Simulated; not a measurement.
# RbZn4P3, r2SCAN: a self-consistent calculation at fixed positions

Program: an electronic-structure code (development build), plane waves with its own PAW datasets. The cell is strained, with displaced atoms. It was generated, and needn't be a real material.

## Input

Lengths are in Å, energies in eV and positions fractional. Keys for the starting density, mixing and convergence are left out.

```yaml
crystal:
  lattice:
    - [4.054728, -0.014604, -0.026928]
    - [-0.014604, 4.142193, 0.047177]
    - [-0.066795, 0.117023, 10.23202]
  atoms:
    - { symbol: Rb, position: [0.006898, 0.002663, 0.493427] }
    - { symbol: Zn, position: [0.005858, 0.491671, 0.156654] }
    - { symbol: Zn, position: [0.507276, 0.999027, 0.152736] }
    - { symbol: Zn, position: [0.004296, 0.506622, 0.842967] }
    - { symbol: Zn, position: [0.489577, 0.002867, 0.842806] }
    - { symbol: P, position: [0.515835, 0.50578, 0.290399] }
    - { symbol: P, position: [0.500815, 0.503143, 0.715424] }
    - { symbol: P, position: [0.999116, 0.995939, 0.001772] }
kpoints:
  mp_grid: { grid: [5, 4, 2], shift: [0.5, 0.5, 0.0] }
magnetization:
  spin_polarized: false
scf:
  occupations: { method: fermi_dirac }
  lower_state_search: "off"
hamiltonian:
  pseudopotentials: { kind: paw }
  xc: r2scan
basis:
  ecutwfc: 500
```

## Result

- Free energy: -18861.3683 eV per cell, -2357.6710 eV per atom (its zero depends on the PAW datasets)
- Energy extrapolated to zero smearing: -18861.3682 eV per cell
- Valence electrons: 72
- k-points at the start of the run: 20
- Spin: not polarised

Electrons near each atom are the smooth valence density's integral over a sphere (radii in Å: Rb 1.40, Zn 1.40, P 1.39). The spheres may overlap, only waves up to 11 Å⁻¹ are summed, and the values aren't ionic charges.

| Atom | Electrons |
|---|---|
| Rb 1 | 7.44 |
| Zn 2 | 11.26 |
| Zn 3 | 11.25 |
| Zn 4 | 11.29 |
| Zn 5 | 11.26 |
| P 6 | 4.52 |
| P 7 | 4.55 |
| P 8 | 4.66 |

Long-wave Fourier components of the smooth valence density, as its integral over the cell times exp(-iG·r), in electrons:

| h k l | d, Å | Re | Im |
|---|---|---|---|
| 0 0 1 | 10.229 | 19.9 | -0.17 |
| 0 0 2 | 5.115 | -12.1 | 0.47 |
| 0 1 0 | 4.141 | 2.57 | -0.07 |
| 1 0 0 | 4.054 | 2.56 | -0.72 |
| 0 1 1 | 3.869 | -1.63 | -0.14 |
| 0 1 -1 | 3.809 | -0.62 | 0.16 |
| 1 0 -1 | 3.786 | -2.54 | 0.16 |
| 1 0 1 | 3.752 | -0.48 | -0.65 |
| 0 0 3 | 3.410 | -34.6 | -1.63 |
| 0 1 2 | 3.255 | 10.3 | -0.03 |
| 1 0 -2 | 3.198 | 9.08 | -0.44 |
| 0 1 -2 | 3.183 | 11.1 | -0.07 |
| 1 0 2 | 3.157 | 10.3 | 0.31 |
| 1 -1 0 | 2.907 | -24.0 | 0.13 |

This state isn't known to be the ground state.
